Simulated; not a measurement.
# Tl2Au2F2Se6, r2SCAN: a self-consistent calculation at fixed positions

Program: an electronic-structure code (development build), plane waves with its own PAW datasets. The cell is a known structure type with other elements put in, then strained and with its atoms displaced. It was generated, and needn't be a real material.

## Input

Lengths are in Å, energies in eV and positions fractional. Keys for the starting density, mixing and convergence are left out.

```yaml
crystal:
  lattice:
    - [6.025994, 3.544097, -0.071384]
    - [5.986208, -3.476155, -0.063203]
    - [-1.841391, -3.512664, -7.223074]
  atoms:
    - { symbol: Tl, position: [0.049726, 0.278462, 0.759605] }
    - { symbol: Tl, position: [0.936597, 0.726703, 0.237453] }
    - { symbol: Au, position: [0.247531, 0.745965, 0.988855] }
    - { symbol: Au, position: [0.772373, 0.246087, 0.997586] }
    - { symbol: F, position: [0.381474, 0.021824, 0.351781] }
    - { symbol: F, position: [0.603693, 0.965735, 0.644462] }
    - { symbol: Se, position: [0.404438, 0.221775, 0.160894] }
    - { symbol: Se, position: [0.555866, 0.775602, 0.801761] }
    - { symbol: Se, position: [0.983772, 0.783818, 0.67483] }
    - { symbol: Se, position: [0.545537, 0.680828, 0.347026] }
    - { symbol: Se, position: [0.002237, 0.208251, 0.312974] }
    - { symbol: Se, position: [0.462809, 0.369398, 0.640195] }
kpoints:
  mp_grid: { grid: [4, 3, 3], shift: [0.0, 0.5, 0.0] }
magnetization:
  spin_polarized: false
scf:
  occupations: { method: fermi_dirac }
  lower_state_search: "off"
hamiltonian:
  pseudopotentials: { kind: paw }
  xc: r2scan
basis:
  ecutwfc: 500
```

## Result

- Free energy: -83725.4373 eV per cell, -6977.1198 eV per atom (its zero depends on the PAW datasets)
- Energy extrapolated to zero smearing: -83725.3083 eV per cell
- Valence electrons: 174
- k-points at the start of the run: 19
- Spin: not polarised

Electrons near each atom are the smooth valence density's integral over a sphere (radii in Å: Tl 1.40, Au 1.40, F 0.96, Se 1.40). The spheres may overlap, only waves up to 11 Å⁻¹ are summed, and the values aren't ionic charges.

| Atom | Electrons |
|---|---|
| Tl 1 | 11.14 |
| Tl 2 | 11.11 |
| Au 3 | 17.74 |
| Au 4 | 17.79 |
| F 5 | 6.65 |
| F 6 | 6.64 |
| Se 7 | 14.67 |
| Se 8 | 14.70 |
| Se 9 | 14.80 |
| Se 10 | 14.74 |
| Se 11 | 14.86 |
| Se 12 | 14.65 |

Long-wave Fourier components of the smooth valence density, as its integral over the cell times exp(-iG·r), in electrons:

| h k l | d, Å | Re | Im |
|---|---|---|---|
| 0 0 1 | 7.247 | 10.4 | 1.68 |
| 1 1 0 | 5.840 | 8.37 | -6.04 |
| 1 0 -1 | 5.834 | 9.59 | -0.69 |
| 0 1 0 | 5.787 | 5.11 | 3.19 |
| 1 0 0 | 5.359 | -11.6 | -0.94 |
| 0 1 1 | 5.310 | -12.5 | -8.48 |
| 1 1 -1 | 5.176 | 35.3 | -5.15 |
| 1 1 1 | 4.103 | 8.27 | 4.58 |
| 1 0 -2 | 4.015 | -3.28 | -4.03 |
| 0 1 -1 | 4.005 | 13.6 | -1.05 |
| 0 0 2 | 3.624 | -29.1 | -3.45 |
| 1 0 1 | 3.573 | -1.69 | -4.96 |
| 0 1 2 | 3.555 | -19.2 | -2.57 |
| 1 -1 -1 | 3.510 | -22.2 | 2.51 |

This state isn't known to be the ground state.
